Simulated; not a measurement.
# Zn4Pr4, PBE: a self-consistent calculation at fixed positions

Program: an electronic-structure code (development build), plane waves with its own PAW datasets. The cell is disordered. It was generated, and needn't be a real material.

## Input

Lengths are in Å, energies in eV and positions fractional. Keys for the starting density, mixing and convergence are left out.

```yaml
crystal:
  lattice:
    - [7.332792, 0.341522, 0.507143]
    - [1.27723, 5.970097, -0.077198]
    - [0.465976, 1.294339, 4.917113]
  atoms:
    - { symbol: Zn, position: [0.266898, 0.51788, 0.618032] }
    - { symbol: Zn, position: [0.418694, 0.850436, 0.479833] }
    - { symbol: Zn, position: [0.624425, 0.710217, 0.818259] }
    - { symbol: Zn, position: [0.175427, 0.21764, 0.456922] }
    - { symbol: Pr, position: [0.542545, 0.304757, 0.212597] }
    - { symbol: Pr, position: [0.276856, 0.025601, 0.974303] }
    - { symbol: Pr, position: [0.921149, 0.920077, 0.468615] }
    - { symbol: Pr, position: [0.962082, 0.536739, 0.069881] }
kpoints:
  mp_grid: { grid: [3, 3, 4], shift: [0.0, 0.5, 0.0] }
magnetization:
  spin_polarized: false
scf:
  occupations: { method: fermi_dirac }
  lower_state_search: "off"
hamiltonian:
  pseudopotentials: { kind: paw }
  xc: pbe
basis:
  ecutwfc: 420
```

## Result

- Free energy: -41010.2992 eV per cell, -5126.2874 eV per atom (its zero depends on the PAW datasets)
- Energy extrapolated to zero smearing: -41009.4400 eV per cell
- Valence electrons: 100
- k-points at the start of the run: 19
- Spin: not polarised

Electrons near each atom are the smooth valence density's integral over a sphere (radii in Å: Zn 1.40, Pr 1.40). The spheres may overlap, only waves up to 11 Å⁻¹ are summed, and the values aren't ionic charges.

| Atom | Electrons |
|---|---|
| Zn 1 | 11.38 |
| Zn 2 | 11.49 |
| Zn 3 | 11.41 |
| Zn 4 | 11.62 |
| Pr 5 | 10.47 |
| Pr 6 | 10.54 |
| Pr 7 | 10.51 |
| Pr 8 | 10.50 |

Long-wave Fourier components of the smooth valence density, as its integral over the cell times exp(-iG·r), in electrons:

| h k l | d, Å | Re | Im |
|---|---|---|---|
| 1 0 0 | 7.074 | -5.90 | -18.8 |
| 0 1 0 | 5.759 | 0.72 | 5.82 |
| 1 1 0 | 5.043 | -14.4 | -9.16 |
| 0 0 1 | 4.906 | -13.1 | -0.70 |
| 1 0 1 | 4.261 | 1.29 | 9.44 |
| 0 1 1 | 4.228 | -25.1 | -4.87 |
| 1 1 1 | 4.128 | -0.88 | -10.8 |
| 1 -1 0 | 4.051 | 10.3 | 2.05 |
| 1 0 -1 | 3.836 | -2.58 | 18.4 |
| 2 0 0 | 3.537 | -0.31 | 0.89 |
| 0 1 -1 | 3.382 | 7.77 | 4.59 |
| 2 1 0 | 3.362 | -10.6 | 15.3 |
| 1 -1 -1 | 3.276 | 7.09 | -26.8 |
| 2 1 1 | 3.141 | -5.36 | 8.07 |

This state isn't known to be the ground state.
